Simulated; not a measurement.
# Au4Be4, PBE: a self-consistent calculation at fixed positions

Program: an electronic-structure code (development build), plane waves with its own PAW datasets. The cell matches entry 1510595 of the Crystallography Open Database, at 1.010 times its volume per atom.

## Input

Lengths are in Å, energies in eV and positions fractional. Keys for the starting density, mixing and convergence are left out.

```yaml
crystal:
  lattice:
    - [4.683801, 0.0, 0.0]
    - [0.0, 4.683801, 0.0]
    - [0.0, 0.0, 4.683801]
  atoms:
    - { symbol: Au, position: [0.15, 0.15, 0.15] }
    - { symbol: Au, position: [0.35, 0.85, 0.65] }
    - { symbol: Au, position: [0.65, 0.35, 0.85] }
    - { symbol: Au, position: [0.85, 0.65, 0.35] }
    - { symbol: Be, position: [0.844, 0.844, 0.844] }
    - { symbol: Be, position: [0.656, 0.156, 0.344] }
    - { symbol: Be, position: [0.344, 0.656, 0.156] }
    - { symbol: Be, position: [0.156, 0.344, 0.656] }
kpoints:
  mp_grid: { grid: [4, 4, 4], shift: [0.5, 0.5, 0.5] }
magnetization:
  spin_polarized: false
scf:
  occupations: { method: fermi_dirac, width: 0.1391 }
  lower_state_search: "off"
hamiltonian:
  pseudopotentials: { kind: paw }
  xc: pbe
basis:
  ecutwfc: 420
```

## Result

- Free energy: -52969.5282 eV per cell, -6621.1910 eV per atom (its zero depends on the PAW datasets)
- Energy extrapolated to zero smearing: -52969.4680 eV per cell
- Valence electrons: 84
- k-points at the start of the run: 4
- Spin: not polarised

Electrons near each atom are the smooth valence density's integral over a sphere (radii in Å: Au 1.40, Be 1.31). The spheres may overlap, only waves up to 11 Å⁻¹ are summed, and the values aren't ionic charges.

| Atom | Electrons |
|---|---|
| Au 1 | 18.07 |
| Au 2 | 18.07 |
| Au 3 | 18.07 |
| Au 4 | 18.07 |
| Be 5 | 2.00 |
| Be 6 | 2.00 |
| Be 7 | 2.00 |
| Be 8 | 2.00 |

Long-wave Fourier components of the smooth valence density, as its integral over the cell times exp(-iG·r), in electrons:

| h k l | d, Å | Re | Im |
|---|---|---|---|
| 0 1 1 | 3.312 | 0.00 | -22.8 |
| 0 1 -1 | 3.312 | 0.00 | -22.8 |
| 1 0 1 | 3.312 | 0.00 | -22.8 |
| 1 0 -1 | 3.312 | 0.00 | 22.8 |
| 1 1 0 | 3.312 | 0.00 | -22.8 |
| 1 -1 0 | 3.312 | 0.00 | -22.8 |
| 1 1 1 | 2.704 | 8.82 | 21.5 |
| 1 1 -1 | 2.704 | 8.82 | -21.5 |
| 1 -1 1 | 2.704 | 8.82 | -21.5 |
| 1 -1 -1 | 2.704 | 8.82 | 21.5 |
| 0 0 2 | 2.342 | -11.3 | 0.00 |
| 0 2 0 | 2.342 | -11.3 | 0.00 |
| 2 0 0 | 2.342 | -11.3 | 0.00 |
| 0 1 2 | 2.095 | 0.00 | -16.8 |

This state isn't known to be the ground state.
